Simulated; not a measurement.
# P8Te4O4, LDA: a self-consistent calculation at fixed positions

Program: an electronic-structure code (development build), plane waves with its own PAW datasets. The cell is a known structure type with other elements put in, then strained and with its atoms displaced. It was generated, and needn't be a real material.

## Input

Lengths are in Å, energies in eV and positions fractional. Keys for the starting density, mixing and convergence are left out.

```yaml
crystal:
  lattice:
    - [6.015599, -0.002635, 0.021744]
    - [-0.003962, 9.060532, 0.052048]
    - [-0.606602, 0.033402, 5.737979]
  atoms:
    - { symbol: P, position: [0.665124, 0.047209, 0.999011] }
    - { symbol: P, position: [0.351898, 0.567245, 0.007089] }
    - { symbol: P, position: [0.708077, 0.315737, 0.61008] }
    - { symbol: P, position: [0.285342, 0.799425, 0.342312] }
    - { symbol: Te, position: [0.359185, 0.147397, 0.521307] }
    - { symbol: Te, position: [0.644829, 0.661806, 0.450526] }
    - { symbol: O, position: [0.229002, 0.337869, 0.590294] }
    - { symbol: O, position: [0.780314, 0.856171, 0.408423] }
    - { symbol: P, position: [0.462606, 0.246146, 0.2154] }
    - { symbol: P, position: [0.523535, 0.760525, 0.735184] }
    - { symbol: Te, position: [0.088356, 0.395961, 0.858243] }
    - { symbol: Te, position: [0.981691, 0.90233, 0.124512] }
    - { symbol: P, position: [0.828814, 0.576534, 0.205841] }
    - { symbol: P, position: [0.181191, 0.085785, 0.855948] }
    - { symbol: O, position: [0.019474, 0.118503, 0.304805] }
    - { symbol: O, position: [0.954824, 0.588571, 0.682144] }
kpoints:
  mp_grid: { grid: [3, 2, 3], shift: [0.5, 0.0, 0.0] }
magnetization:
  spin_polarized: false
scf:
  occupations: { method: fermi_dirac }
  lower_state_search: "off"
hamiltonian:
  pseudopotentials: { kind: paw }
  xc: lda
basis:
  ecutwfc: 420
```

## Result

- Free energy: -35312.7719 eV per cell, -2207.0482 eV per atom (its zero depends on the PAW datasets)
- Energy extrapolated to zero smearing: -35312.6313 eV per cell
- Valence electrons: 128
- k-points at the start of the run: 10
- Spin: not polarised

Electrons near each atom are the smooth valence density's integral over a sphere (radii in Å: P 1.39, Te 1.40, O 0.95). The spheres may overlap, only waves up to 11 Å⁻¹ are summed, and the values aren't ionic charges.

| Atom | Electrons |
|---|---|
| P 1 | 4.22 |
| P 2 | 4.30 |
| P 3 | 4.13 |
| P 4 | 4.52 |
| Te 5 | 14.63 |
| Te 6 | 15.00 |
| O 7 | 5.75 |
| O 8 | 5.62 |
| P 9 | 4.62 |
| P 10 | 4.67 |
| Te 11 | 14.40 |
| Te 12 | 14.30 |
| P 13 | 4.68 |
| P 14 | 4.40 |
| O 15 | 5.44 |
| O 16 | 5.50 |

Long-wave Fourier components of the smooth valence density, as its integral over the cell times exp(-iG·r), in electrons:

| h k l | d, Å | Re | Im |
|---|---|---|---|
| 0 1 0 | 9.060 | 1.41 | -0.51 |
| 1 0 0 | 5.984 | 10.8 | -4.70 |
| 0 0 1 | 5.740 | -15.4 | -3.06 |
| 1 1 0 | 4.994 | -26.7 | -3.10 |
| 1 -1 0 | 4.993 | 27.9 | -2.23 |
| 0 1 1 | 4.874 | 16.8 | -19.7 |
| 0 1 -1 | 4.824 | -13.7 | 19.2 |
| 0 2 0 | 4.530 | -5.39 | -4.63 |
| 1 0 -1 | 4.370 | 9.64 | -4.70 |
| 1 -1 -1 | 3.949 | -2.64 | 29.7 |
| 1 0 1 | 3.947 | 33.3 | -4.47 |
| 1 1 -1 | 3.923 | 15.0 | 34.8 |
| 1 1 1 | 3.629 | 21.3 | -7.96 |
| 1 2 0 | 3.612 | 20.5 | 22.6 |

This state isn't known to be the ground state.
